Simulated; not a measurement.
# Mn2As2, r2SCAN +U: a self-consistent calculation at fixed positions

Program: an electronic-structure code (development build), plane waves with its own PAW datasets. The cell is a known structure type with other elements put in, at an estimated volume. It was generated, and needn't be a real material.

## Input

Lengths are in Å, energies in eV and positions fractional. Keys for the starting density, mixing and convergence are left out.

```yaml
crystal:
  lattice:
    - [2.54654422, 2.54654422, 0.0]
    - [-2.54654422, 2.54654422, 0.0]
    - [0.0, 0.0, 5.09308843]
  atoms:
    - { symbol: Mn, position: [0.0, 0.0, 0.0], spin: 4.0 }
    - { symbol: Mn, position: [0.5, 0.5, 0.5], spin: 4.0 }
    - { symbol: As, position: [0.0, 0.0, 0.5] }
    - { symbol: As, position: [0.5, 0.5, 0.0] }
kpoints:
  mp_grid: { grid: [5, 5, 4], shift: [0.0, 0.0, 0.5] }
magnetization:
  spin_polarized: true
scf:
  occupations: { method: fermi_dirac }
hamiltonian:
  pseudopotentials: { kind: paw }
  xc: r2scan
  hubbard:
    projectors: all-electron-ortho-atomic
    sites: [{ species: Mn, l: d, u_eff: 4.96 }]
basis:
  ecutwfc: 500
```

## Result

- Free energy: -17535.5022 eV per cell, -4383.8755 eV per atom (its zero depends on the PAW datasets)
- Energy extrapolated to zero smearing: -17535.4844 eV per cell
- Valence electrons: 60
- k-points at the start of the run: 12
- Spin: collinear
- Total spin moment of the cell: about 8.1 μB

Electrons near each atom are the smooth valence density's integral over a sphere (radii in Å: Mn 1.40, As 1.40). The spheres may overlap, only waves up to 11 Å⁻¹ are summed, and the values aren't ionic charges. The spin moments are the program's own, from other spheres that don't overlap.

| Atom | Electrons | Spin moment, μB |
|---|---|---|
| Mn 1 | 14.26 | 4.26 |
| Mn 2 | 14.26 | 4.26 |
| As 3 | 14.41 | -0.30 |
| As 4 | 14.41 | -0.30 |

Long-wave Fourier components of the smooth valence density, as its integral over the cell times exp(-iG·r), in electrons:

| h k l | d, Å | Re | Im |
|---|---|---|---|
| 0 1 1 | 2.941 | 0.40 | 0.00 |
| 0 1 -1 | 2.941 | 0.40 | 0.00 |
| 1 0 1 | 2.941 | 0.40 | 0.00 |
| 1 0 -1 | 2.941 | 0.40 | 0.00 |
| 1 1 0 | 2.546 | 36.4 | 0.00 |
| 1 -1 0 | 2.546 | 36.4 | 0.00 |
| 0 0 2 | 2.546 | 36.4 | 0.00 |
| 0 2 0 | 1.801 | 26.2 | 0.00 |
| 2 0 0 | 1.801 | 26.2 | 0.00 |
| 1 1 2 | 1.801 | 26.2 | 0.00 |
| 1 1 -2 | 1.801 | 26.2 | 0.00 |
| 1 -1 2 | 1.801 | 26.2 | 0.00 |
| 1 -1 -2 | 1.801 | 26.2 | 0.00 |
| 1 2 1 | 1.536 | 0.54 | 0.00 |

This state isn't known to be the ground state.
